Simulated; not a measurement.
# MnFe3N, PBE +U: a self-consistent calculation at fixed positions

Program: an electronic-structure code (development build), plane waves with its own PAW datasets. The cell is a known structure type with other elements put in, at an estimated volume. It was generated, and needn't be a real material.

## Input

Lengths are in Å, energies in eV and positions fractional. Keys for the starting density, mixing and convergence are left out.

```yaml
crystal:
  lattice:
    - [3.721261, 0.0, 0.0]
    - [0.0, 3.721261, 0.0]
    - [0.0, 0.0, 3.721261]
  atoms:
    - { symbol: Mn, position: [0.0, 0.0, 0.0], spin: 4.5, spin_axis: [0.0, 0.0, 1.0] }
    - { symbol: Fe, position: [0.0, 0.5, 0.5], spin: -4, spin_axis: [0.0, 0.0, 1.0] }
    - { symbol: Fe, position: [0.5, 0.0, 0.5], spin: 4, spin_axis: [0.0, 0.0, 1.0] }
    - { symbol: Fe, position: [0.5, 0.5, 0.0], spin: -4, spin_axis: [0.0, 0.0, 1.0] }
    - { symbol: "N", position: [0.5, 0.5, 0.5] }
kpoints:
  mp_grid: { grid: [5, 5, 5], shift: [0.0, 0.0, 0.0] }
magnetization:
  noncollinear: true
  spin_orbit: false
scf:
  occupations: { method: methfessel_paxton, width: 0.1335 }
hamiltonian:
  pseudopotentials: { kind: paw }
  xc: pbe
  hubbard:
    projectors: all-electron-ortho-atomic
    sites:
      - { species: Fe, l: d, u_eff: 2.17 }
      - { species: Mn, l: d, u_eff: 5.96 }
basis:
  ecutwfc: 420
```

## Result

- Free energy: -17716.7864 eV per cell, -3543.3573 eV per atom (its zero depends on the PAW datasets)
- Energy extrapolated to zero smearing: -17716.7861 eV per cell
- Valence electrons: 68
- k-points at the start of the run: 27
- Spin: spinor wavefunctions
- Total spin moment of the cell: about (0.0, 0.0, 2.1) μB

Electrons near each atom are the smooth valence density's integral over a sphere (radii in Å: Mn 1.40, Fe 1.40, N 1.02). The spheres may overlap, only waves up to 11 Å⁻¹ are summed, and the values aren't ionic charges. The spin moments are the program's own, under a smooth weight round each atom that overlaps its neighbours', so an atom can show some of a neighbour's spin and they needn't add up to the total.

| Atom | Electrons | Spin moment (x, y, z), μB |
|---|---|---|
| Mn 1 | 14.38 | 0.00, 0.00, 4.06 |
| Fe 2 | 16.63 | 0.00, 0.00, -2.00 |
| Fe 3 | 16.66 | 0.00, 0.00, 1.81 |
| Fe 4 | 16.63 | 0.00, 0.00, -2.00 |
| N 5 | 5.40 | 0.00, 0.00, -0.24 |

Eigenvalues of the Hubbard occupation matrices (spin and orbital together):

- Mn 1 3d: 0.07 0.07 0.07 0.07 0.12 0.98 0.98 0.99 0.99 0.99
- Fe 2 3d: 0.18 0.28 0.50 0.52 0.77 0.85 0.91 0.93 0.96 0.96
- Fe 3 3d: 0.28 0.38 0.38 0.57 0.80 0.87 0.89 0.89 0.91 0.96
- Fe 4 3d: 0.18 0.28 0.50 0.52 0.77 0.85 0.91 0.93 0.96 0.96

Long-wave Fourier components of the smooth valence density, as the integral over the cell of the density times exp(-iG·r), in electrons:

| h k l | d, Å | Re | Im |
|---|---|---|---|
| 0 0 1 | 3.721 | -4.97 | 0.00 |
| 0 1 0 | 3.721 | -4.93 | 0.00 |
| 1 0 0 | 3.721 | -4.97 | 0.00 |
| 0 1 1 | 2.631 | 1.80 | 0.00 |
| 0 1 -1 | 2.631 | 1.80 | 0.00 |
| 1 0 1 | 2.631 | 1.82 | 0.00 |
| 1 0 -1 | 2.631 | 1.82 | 0.00 |
| 1 1 0 | 2.631 | 1.80 | 0.00 |
| 1 -1 0 | 2.631 | 1.80 | 0.00 |
| 1 1 1 | 2.148 | 32.6 | 0.00 |
| 1 1 -1 | 2.148 | 32.6 | 0.00 |
| 1 -1 1 | 2.148 | 32.6 | 0.00 |
| 1 -1 -1 | 2.148 | 32.6 | 0.00 |
| 0 0 2 | 1.861 | 32.1 | 0.00 |

A later search on this cell and these settings reached a state 26 meV per atom lower, so the state above isn't the ground state.
